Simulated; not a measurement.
# V4Zr2, PBE: a self-consistent calculation at fixed positions

Program: an electronic-structure code (development build), plane waves with its own PAW datasets. The cell is strained, with displaced atoms. It was generated, and needn't be a real material.

## Input

Lengths are in Å, energies in eV and positions fractional. Keys for the starting density, mixing and convergence are left out.

```yaml
crystal:
  lattice:
    - [0.005531, 3.661219, 3.831264]
    - [3.687918, 0.032237, 3.804558]
    - [3.755305, 3.7019, -0.03515]
  atoms:
    - { symbol: V, position: [0.627316, 0.61541, 0.621108] }
    - { symbol: V, position: [0.141806, 0.622667, 0.613794] }
    - { symbol: V, position: [0.610986, 0.644761, 0.127842] }
    - { symbol: V, position: [0.632133, 0.132446, 0.618387] }
    - { symbol: Zr, position: [0.992978, 0.00452, 0.999988] }
    - { symbol: Zr, position: [0.248929, 0.248322, 0.245432] }
kpoints:
  mp_grid: { grid: [4, 4, 4], shift: [0.5, 0.5, 0.0] }
magnetization:
  spin_polarized: false
scf:
  occupations: { method: fermi_dirac }
  lower_state_search: "off"
hamiltonian:
  pseudopotentials: { kind: paw }
  xc: pbe
basis:
  ecutwfc: 420
```

## Result

- Free energy: -20017.0958 eV per cell, -3336.1826 eV per atom (its zero depends on the PAW datasets)
- Energy extrapolated to zero smearing: -20016.8899 eV per cell
- Valence electrons: 76
- k-points at the start of the run: 32
- Spin: not polarised

Electrons near each atom are the smooth valence density's integral over a sphere (radii in Å: V 1.40, Zr 1.40). The spheres may overlap, only waves up to 11 Å⁻¹ are summed, and the values aren't ionic charges.

| Atom | Electrons |
|---|---|
| V 1 | 12.32 |
| V 2 | 12.32 |
| V 3 | 12.30 |
| V 4 | 12.33 |
| Zr 5 | 10.03 |
| Zr 6 | 10.04 |

Long-wave Fourier components of the smooth valence density, as its integral over the cell times exp(-iG·r), in electrons:

| h k l | d, Å | Re | Im |
|---|---|---|---|
| 0 0 1 | 4.372 | -7.18 | 5.13 |
| 1 1 1 | 4.319 | -8.11 | -4.72 |
| 1 0 0 | 4.307 | -7.23 | 5.67 |
| 0 1 0 | 4.267 | -6.12 | 6.00 |
| 1 1 0 | 3.835 | 1.91 | -0.08 |
| 0 1 1 | 3.718 | 3.08 | -0.53 |
| 1 0 1 | 3.665 | -0.27 | 0.03 |
| 1 0 -1 | 2.692 | 10.4 | -0.31 |
| 0 1 -1 | 2.652 | 10.1 | 1.07 |
| 1 2 1 | 2.648 | 10.0 | -1.42 |
| 2 1 1 | 2.647 | 10.1 | 0.63 |
| 1 1 2 | 2.636 | 10.1 | 0.58 |
| 1 -1 0 | 2.585 | 9.61 | 2.20 |
| 1 1 -1 | 2.312 | 11.8 | -14.9 |

This state isn't known to be the ground state.
